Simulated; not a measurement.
# Sr2CuO2Cl2, PBE with spin-orbit coupling: a self-consistent calculation at fixed positions

Program: an electronic-structure code (development build), plane waves with its own PAW datasets. The cell is disordered. It was generated, and needn't be a real material.

## Input

Lengths are in Å, energies in eV and positions fractional. Keys for the starting density, mixing and convergence are left out.

```yaml
crystal:
  lattice:
    - [5.090027, -0.46043, 0.787466]
    - [0.70208, 4.783458, -0.292174]
    - [1.147641, 0.665441, 5.426853]
  atoms:
    - { symbol: Sr, position: [0.94876, 0.874566, 0.552852] }
    - { symbol: Sr, position: [0.34034, 0.393459, 0.15296] }
    - { symbol: Cu, position: [0.705165, 0.877601, 0.129405], spin: 1, spin_axis: [-0.25807, -0.50483, -0.82374] }
    - { symbol: O, position: [0.376149, 0.208065, 0.665059] }
    - { symbol: O, position: [0.911309, 0.289739, 0.017697] }
    - { symbol: Cl, position: [0.754715, 0.395068, 0.387712] }
    - { symbol: Cl, position: [0.419358, 0.649682, 0.655263] }
kpoints:
  mp_grid: { grid: [4, 4, 4], shift: [0.0, 0.0, 0.5] }
magnetization:
  noncollinear: true
  spin_orbit: true
scf:
  occupations: { method: fermi_dirac }
hamiltonian:
  pseudopotentials: { kind: paw_fr }
  xc: pbe
basis:
  ecutwfc: 420
```

## Result

- Free energy: -17006.1229 eV per cell, -2429.4461 eV per atom (its zero depends on the PAW datasets)
- Energy extrapolated to zero smearing: -17006.0634 eV per cell
- Valence electrons: 65
- k-points at the start of the run: 64
- Spin: spinor wavefunctions
- Total spin moment of the cell: about (-0.1, -0.1, -0.2) μB

Electrons near each atom are the smooth valence density's integral over a sphere (radii in Å: Sr 1.40, Cu 1.40, O 0.95, Cl 1.28). The spheres may overlap, only waves up to 11 Å⁻¹ are summed, and the values aren't ionic charges. The spin moments are the program's own, under a smooth weight round each atom that overlaps its neighbours', so an atom can show some of a neighbour's spin and they needn't add up to the total.

| Atom | Electrons | Spin moment (x, y, z), μB |
|---|---|---|
| Sr 1 | 8.08 | 0.00, 0.00, 0.00 |
| Sr 2 | 8.09 | 0.00, 0.00, 0.00 |
| Cu 3 | 18.28 | 0.00, 0.00, 0.00 |
| O 4 | 5.42 | -0.04, -0.09, -0.16 |
| O 5 | 5.44 | 0.00, 0.01, 0.01 |
| Cl 6 | 6.42 | 0.00, 0.00, 0.00 |
| Cl 7 | 6.34 | -0.01, -0.02, -0.04 |

Long-wave Fourier components of the smooth valence density, as the integral over the cell of the density times exp(-iG·r), in electrons:

| h k l | d, Å | Re | Im |
|---|---|---|---|
| 0 0 1 | 5.239 | 4.59 | -10.9 |
| 1 0 0 | 4.863 | -5.74 | 14.3 |
| 0 1 0 | 4.824 | 4.44 | 2.95 |
| 1 0 1 | 4.375 | 12.9 | 8.85 |
| 0 1 1 | 3.695 | 6.26 | -2.47 |
| 1 1 0 | 3.453 | -8.29 | 10.4 |
| 0 1 -1 | 3.418 | 0.62 | 1.65 |
| 1 -1 0 | 3.397 | 13.7 | 13.0 |
| 1 1 1 | 3.378 | -6.91 | 10.1 |
| 1 -1 1 | 3.119 | 10.9 | 14.0 |
| 1 0 -1 | 3.083 | -14.8 | 7.47 |
| 1 0 2 | 2.721 | 14.4 | 13.9 |
| 1 -1 -1 | 2.641 | -9.47 | 18.5 |
| 0 0 2 | 2.619 | 2.45 | -23.7 |

This state isn't known to be the ground state.
